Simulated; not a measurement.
# F6TiRb2K, a composed functional: a self-consistent calculation at fixed positions

Program: an electronic-structure code (development build), plane waves with its own PAW datasets. The cell is a slab in vacuum. It was generated, and needn't be a real material.

## Input

Lengths are in Å, energies in eV and positions fractional. Keys for the starting density, mixing and convergence are left out.

```yaml
crystal:
  lattice:
    - [6.501548, 0.0, 0.0]
    - [-0.515115, -8.63615, 0.0]
    - [0.0, 0.0, 19.03229455]
  atoms:
    - { symbol: F, position: [0.621423, 0.60731, 0.46933251], spin: 0.0 }
    - { symbol: F, position: [0.38373, 0.387288, 0.54165289], spin: 0.0 }
    - { symbol: F, position: [0.657136, 0.09929, 0.45208606], spin: 0.0 }
    - { symbol: F, position: [0.360892, 0.832316, 0.55339069], spin: 0.0 }
    - { symbol: F, position: [0.098785, 0.114839, 0.44660931], spin: 0.0 }
    - { symbol: F, position: [0.162918, 0.618985, 0.47478329], spin: 0.0 }
    - { symbol: Ti, position: [0.386915, 0.605823, 0.54959904], spin: 1.0 }
    - { symbol: Rb, position: [0.892782, 0.372583, 0.54773586], spin: 0.0 }
    - { symbol: Rb, position: [0.882127, 0.862809, 0.55131455], spin: 0.0 }
    - { symbol: K, position: [0.407164, 0.099851, 0.54416978], spin: 0.0 }
kpoints:
  mp_grid: { grid: [3, 2, 1], shift: [0.5, 0.5, 0.0] }
magnetization:
  spin_polarized: true
scf:
  occupations: { method: cold, width: 0.0156 }
hamiltonian:
  pseudopotentials: { kind: paw }
  xc: { exchange: { rpw86: 0.29, pbe: 0.71 }, correlation: lyp }
efield:
  axis: 3
  dipole_correction: true
  amplitude: 0.093
basis:
  ecutwfc: 420
```

## Result

- Free energy: -15479.4928 eV per cell, -1547.9493 eV per atom (its zero depends on the PAW datasets)
- Energy extrapolated to zero smearing: -15479.4928 eV per cell
- Valence electrons: 81
- k-points at the start of the run: 3
- Spin: collinear
- Total spin moment of the cell: about 1.0 μB

Electrons near each atom are the smooth valence density's integral over a sphere (radii in Å: F 0.96, Ti 1.40, Rb 1.40, K 1.40). The spheres may overlap, only waves up to 11 Å⁻¹ are summed, and the values aren't ionic charges. The spin moments are the program's own, from other spheres that don't overlap.

| Atom | Electrons | Spin moment, μB |
|---|---|---|
| F 1 | 6.57 | 0.02 |
| F 2 | 6.68 | 0.00 |
| F 3 | 6.55 | -0.16 |
| F 4 | 6.68 | 0.00 |
| F 5 | 6.50 | -0.24 |
| F 6 | 6.59 | 0.02 |
| Ti 7 | 11.00 | 0.62 |
| Rb 8 | 7.40 | 0.01 |
| Rb 9 | 7.40 | 0.01 |
| K 10 | 7.91 | 0.00 |

Long-wave Fourier components of the smooth valence density, as the integral over the cell of the density times exp(-iG·r), in electrons:

| h k l | d, Å | Re | Im |
|---|---|---|---|
| 0 0 1 | 19.032 | -76.7 | 8.07 |
| 0 0 2 | 9.516 | 64.6 | -14.3 |
| 0 1 0 | 8.636 | -3.69 | 4.11 |
| 0 1 1 | 7.864 | 0.84 | -6.68 |
| 0 1 -1 | 7.864 | 6.90 | -1.24 |
| 1 0 0 | 6.490 | -12.2 | -10.7 |
| 0 1 2 | 6.395 | 0.87 | 8.46 |
| 0 1 -2 | 6.395 | -9.72 | -1.25 |
| 0 0 3 | 6.344 | -47.5 | 17.6 |
| 1 0 1 | 6.143 | 15.4 | 6.27 |
| 1 0 -1 | 6.143 | 8.07 | 14.1 |
| 1 0 2 | 5.362 | -17.2 | -1.49 |
| 1 0 -2 | 5.362 | -3.42 | -16.0 |
| 1 -1 0 | 5.343 | 0.09 | 8.45 |

This state isn't known to be the ground state.
